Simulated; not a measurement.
# Bi2Zn2, r2SCAN: a self-consistent calculation at fixed positions

Program: an electronic-structure code (development build), plane waves with its own PAW datasets. The cell is strained, with displaced atoms. It was generated, and needn't be a real material.

## Input

Lengths are in Å, energies in eV and positions fractional. Keys for the starting density, mixing and convergence are left out.

```yaml
crystal:
  lattice:
    - [2.228619, 3.864007, -0.027506]
    - [-2.229849, 3.864717, 0.001261]
    - [-0.046377, -0.024427, 7.168974]
  atoms:
    - { symbol: Bi, position: [0.339152, 0.312054, 0.382048] }
    - { symbol: Bi, position: [0.645485, 0.682036, 0.89493] }
    - { symbol: Zn, position: [0.344748, 0.324041, 0.998101] }
    - { symbol: Zn, position: [0.64947, 0.689812, 0.490172] }
kpoints:
  mp_grid: { grid: [5, 5, 3], shift: [0.0, 0.0, 0.5] }
magnetization:
  spin_polarized: false
scf:
  occupations: { method: fermi_dirac }
  lower_state_search: "off"
hamiltonian:
  pseudopotentials: { kind: paw }
  xc: r2scan
basis:
  ecutwfc: 500
```

## Result

- Free energy: -31472.3292 eV per cell, -7868.0823 eV per atom (its zero depends on the PAW datasets)
- Energy extrapolated to zero smearing: -31472.2842 eV per cell
- Valence electrons: 54
- k-points at the start of the run: 38
- Spin: not polarised

Electrons near each atom are the smooth valence density's integral over a sphere (radii in Å: Bi 1.40, Zn 1.40). The spheres may overlap, only waves up to 11 Å⁻¹ are summed, and the values aren't ionic charges.

| Atom | Electrons |
|---|---|
| Bi 1 | 12.91 |
| Bi 2 | 12.90 |
| Zn 3 | 11.28 |
| Zn 4 | 11.24 |

Long-wave Fourier components of the smooth valence density, as its integral over the cell times exp(-iG·r), in electrons:

| h k l | d, Å | Re | Im |
|---|---|---|---|
| 0 0 1 | 7.168 | 0.71 | -1.36 |
| 1 1 0 | 3.864 | -20.1 | -0.43 |
| 0 1 0 | 3.862 | -15.6 | 0.18 |
| 1 0 0 | 3.861 | -22.2 | -0.76 |
| 0 0 2 | 3.584 | 21.5 | 19.7 |
| 1 0 -1 | 3.420 | 8.40 | -3.61 |
| 0 1 1 | 3.411 | -11.1 | -3.65 |
| 1 1 -1 | 3.411 | -8.28 | 2.63 |
| 1 1 1 | 3.392 | 10.1 | 5.03 |
| 0 1 -1 | 3.389 | 8.76 | -4.04 |
| 1 0 1 | 3.379 | -9.41 | -3.38 |
| 1 0 -2 | 2.646 | -10.2 | 8.91 |
| 0 1 2 | 2.638 | -7.73 | -4.53 |
| 1 1 -2 | 2.637 | -10.0 | 6.84 |

This state isn't known to be the ground state.
